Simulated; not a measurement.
# YbRu2Ga2, r2SCAN: a self-consistent calculation at fixed positions

Program: an electronic-structure code (development build), plane waves with its own PAW datasets. The cell is a known structure type with other elements put in, at an estimated volume. It was generated, and needn't be a real material.

## Input

Lengths are in Å, energies in eV and positions fractional. Keys for the starting density, mixing and convergence are left out.

```yaml
crystal:
  lattice:
    - [0.0, 4.188743, 0.0]
    - [4.188743, 0.0, 0.0]
    - [2.094372, 2.094372, -4.883046]
  atoms:
    - { symbol: Yb, position: [0.0, 0.0, 0.0] }
    - { symbol: Ru, position: [0.75, 0.25, 0.5] }
    - { symbol: Ru, position: [0.25, 0.75, 0.5] }
    - { symbol: Ga, position: [0.375, 0.375, 0.25] }
    - { symbol: Ga, position: [0.625, 0.625, 0.75] }
kpoints:
  mp_grid: { grid: [5, 5, 4], shift: [0.5, 0.5, 0.5] }
magnetization:
  spin_polarized: false
scf:
  occupations: { method: fermi_dirac }
  lower_state_search: standard
hamiltonian:
  pseudopotentials: { kind: paw }
  xc: r2scan
basis:
  ecutwfc: 500
```

## Result

- Free energy: -33169.5471 eV per cell, -6633.9094 eV per atom (its zero depends on the PAW datasets)
- Energy extrapolated to zero smearing: -33169.4280 eV per cell
- Valence electrons: 82
- k-points at the start of the run: 30
- Spin: not polarised

Electrons near each atom are the smooth valence density's integral over a sphere (radii in Å: Yb 1.40, Ru 1.40, Ga 1.40). The spheres may overlap, only waves up to 11 Å⁻¹ are summed, and the values aren't ionic charges.

| Atom | Electrons |
|---|---|
| Yb 1 | 22.01 |
| Ru 2 | 15.39 |
| Ru 3 | 15.39 |
| Ga 4 | 12.72 |
| Ga 5 | 12.72 |

Long-wave Fourier components of the smooth valence density, as its integral over the cell times exp(-iG·r), in electrons:

| h k l | d, Å | Re | Im |
|---|---|---|---|
| 0 0 1 | 4.883 | -6.05 | 0.00 |
| 0 1 0 | 3.850 | 4.09 | 0.00 |
| 1 0 0 | 3.850 | 4.09 | 0.00 |
| 0 1 1 | 3.850 | 4.09 | 0.00 |
| 1 0 1 | 3.850 | 4.09 | 0.00 |
| 1 -1 0 | 2.962 | 15.2 | 0.00 |
| 1 1 1 | 2.962 | 15.2 | 0.00 |
| 0 1 -1 | 2.570 | 26.6 | 0.00 |
| 1 0 -1 | 2.570 | 26.6 | 0.00 |
| 0 1 2 | 2.570 | 26.6 | 0.00 |
| 1 0 2 | 2.570 | 26.6 | 0.00 |
| 1 1 0 | 2.532 | 30.8 | 0.00 |
| 1 1 2 | 2.532 | 30.8 | 0.00 |
| 1 -1 1 | 2.532 | 30.8 | 0.00 |

This state isn't known to be the ground state.
